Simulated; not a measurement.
# Cu4Bi4S8, PBE: a self-consistent calculation at fixed positions

Program: an electronic-structure code (development build), plane waves with its own PAW datasets. The cell is strained, with displaced atoms. It was generated, and needn't be a real material.

## Input

Lengths are in Å, energies in eV and positions fractional. Keys for the starting density, mixing and convergence are left out.

```yaml
crystal:
  lattice:
    - [6.179397, 0.017055, 0.052749]
    - [0.010875, 3.948866, 0.036068]
    - [0.125104, 0.134159, 14.473235]
  atoms:
    - { symbol: Cu, position: [0.739628, 0.74657, 0.169035] }
    - { symbol: Cu, position: [0.727405, 0.225532, 0.674334] }
    - { symbol: Cu, position: [0.243272, 0.761639, 0.331677] }
    - { symbol: Cu, position: [0.236434, 0.272662, 0.834613] }
    - { symbol: Bi, position: [0.21786, 0.221783, 0.07319] }
    - { symbol: Bi, position: [0.270451, 0.76303, 0.555857] }
    - { symbol: Bi, position: [0.722922, 0.232298, 0.440316] }
    - { symbol: Bi, position: [0.750518, 0.774811, 0.938093] }
    - { symbol: S, position: [0.655633, 0.246061, 0.097017] }
    - { symbol: S, position: [0.86861, 0.743201, 0.590914] }
    - { symbol: S, position: [0.156961, 0.235981, 0.395859] }
    - { symbol: S, position: [0.350669, 0.732692, 0.896279] }
    - { symbol: S, position: [0.127422, 0.750134, 0.187891] }
    - { symbol: S, position: [0.400881, 0.265984, 0.669844] }
    - { symbol: S, position: [0.624371, 0.738475, 0.323774] }
    - { symbol: S, position: [0.865054, 0.231588, 0.826495] }
kpoints:
  mp_grid: { grid: [3, 5, 2], shift: [0.0, 0.0, 0.5] }
magnetization:
  spin_polarized: false
scf:
  occupations: { method: fermi_dirac }
  lower_state_search: "off"
hamiltonian:
  pseudopotentials: { kind: paw }
  xc: pbe
basis:
  ecutwfc: 420
```

## Result

- Free energy: -83307.0113 eV per cell, -5206.6882 eV per atom (its zero depends on the PAW datasets)
- Energy extrapolated to zero smearing: -83306.9956 eV per cell
- Valence electrons: 184
- k-points at the start of the run: 15
- Spin: not polarised

Electrons near each atom are the smooth valence density's integral over a sphere (radii in Å: Cu 1.40, Bi 1.40, S 1.32). The spheres may overlap, only waves up to 11 Å⁻¹ are summed, and the values aren't ionic charges.

| Atom | Electrons |
|---|---|
| Cu 1 | 18.67 |
| Cu 2 | 18.80 |
| Cu 3 | 18.91 |
| Cu 4 | 18.65 |
| Bi 5 | 12.68 |
| Bi 6 | 12.73 |
| Bi 7 | 12.66 |
| Bi 8 | 12.74 |
| S 9 | 5.35 |
| S 10 | 5.34 |
| S 11 | 5.39 |
| S 12 | 5.40 |
| S 13 | 5.42 |
| S 14 | 5.52 |
| S 15 | 5.36 |
| S 16 | 5.41 |

Long-wave Fourier components of the smooth valence density, as the integral over the cell of the density times exp(-iG·r), in electrons:

| h k l | d, Å | Re | Im |
|---|---|---|---|
| 0 0 1 | 14.470 | -0.47 | -1.65 |
| 0 0 2 | 7.235 | -7.23 | 1.24 |
| 1 0 0 | 6.179 | -3.02 | 0.41 |
| 1 0 1 | 5.718 | 1.04 | -0.42 |
| 1 0 -1 | 5.647 | 5.60 | 3.77 |
| 0 0 3 | 4.823 | -4.16 | -0.01 |
| 1 0 2 | 4.739 | 29.8 | 2.67 |
| 1 0 -2 | 4.659 | -29.7 | -3.04 |
| 0 1 0 | 3.948 | 5.86 | 0.41 |
| 1 0 3 | 3.834 | -5.77 | 1.78 |
| 0 1 1 | 3.827 | 43.5 | -2.17 |
| 0 1 -1 | 3.792 | -46.8 | 0.04 |
| 1 0 -3 | 3.771 | -9.92 | 2.16 |
| 0 0 4 | 3.618 | -42.0 | 0.76 |

This state isn't known to be the ground state.
